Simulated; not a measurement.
# Cu2Y2SiB, r2SCAN: a self-consistent calculation at fixed positions

Program: an electronic-structure code (development build), plane waves with its own PAW datasets. The cell is a crystal's, with a point defect. It was generated, and needn't be a real material.

## Input

Lengths are in Å, energies in eV and positions fractional. Keys for the starting density, mixing and convergence are left out.

```yaml
crystal:
  lattice:
    - [4.023157, -0.002957, 0.010569]
    - [-2.014139, 3.501991, 0.006049]
    - [0.018981, 0.023505, 7.268324]
  atoms:
    - { symbol: Cu, position: [0.355809, 0.648506, 0.25029] }
    - { symbol: Cu, position: [0.691294, 0.322341, 0.781903] }
    - { symbol: "Y", position: [0.03233, 0.969794, 0.987336] }
    - { symbol: "Y", position: [0.933642, 0.987938, 0.528965] }
    - { symbol: Si, position: [0.378148, 0.643155, 0.757078] }
    - { symbol: B, position: [0.677343, 0.330675, 0.236505] }
kpoints:
  mp_grid: { grid: [5, 5, 3], shift: [0.5, 0.5, 0.0] }
magnetization:
  spin_polarized: false
scf:
  occupations: { method: gaussian, width: 0.1788 }
  lower_state_search: "off"
hamiltonian:
  pseudopotentials: { kind: paw }
  xc: r2scan
basis:
  ecutwfc: 500
```

## Result

- Free energy: -21778.6605 eV per cell, -3629.7768 eV per atom (its zero depends on the PAW datasets)
- Energy extrapolated to zero smearing: -21778.6421 eV per cell
- Valence electrons: 67
- k-points at the start of the run: 38
- Spin: not polarised

Electrons near each atom are the smooth valence density's integral over a sphere (radii in Å: Cu 1.40, Y 1.40, Si 1.40, B 1.15). The spheres may overlap, only waves up to 11 Å⁻¹ are summed, and the values aren't ionic charges.

| Atom | Electrons |
|---|---|
| Cu 1 | 18.59 |
| Cu 2 | 19.12 |
| Y 3 | 8.95 |
| Y 4 | 8.94 |
| Si 5 | 3.88 |
| B 6 | 2.44 |

Long-wave Fourier components of the smooth valence density, as its integral over the cell times exp(-iG·r), in electrons:

| h k l | d, Å | Re | Im |
|---|---|---|---|
| 0 0 1 | 7.268 | 4.08 | 2.71 |
| 0 0 2 | 3.634 | -21.5 | 4.78 |
| 0 1 0 | 3.501 | -5.77 | -0.06 |
| 1 -1 0 | 3.490 | -4.30 | 3.53 |
| 1 0 0 | 3.486 | -5.52 | 3.96 |
| 0 1 1 | 3.162 | 21.2 | 1.63 |
| 1 0 1 | 3.153 | -24.1 | 4.55 |
| 1 -1 1 | 3.148 | 20.2 | -10.1 |
| 0 1 -1 | 3.146 | -24.0 | -5.95 |
| 1 -1 -1 | 3.145 | -24.5 | -2.32 |
| 1 0 -1 | 3.134 | 22.7 | -5.35 |
| 0 1 2 | 2.529 | 26.6 | -1.38 |
| 1 0 2 | 2.526 | 17.2 | -3.19 |
| 1 -1 2 | 2.519 | 24.3 | -8.24 |

This state isn't known to be the ground state.
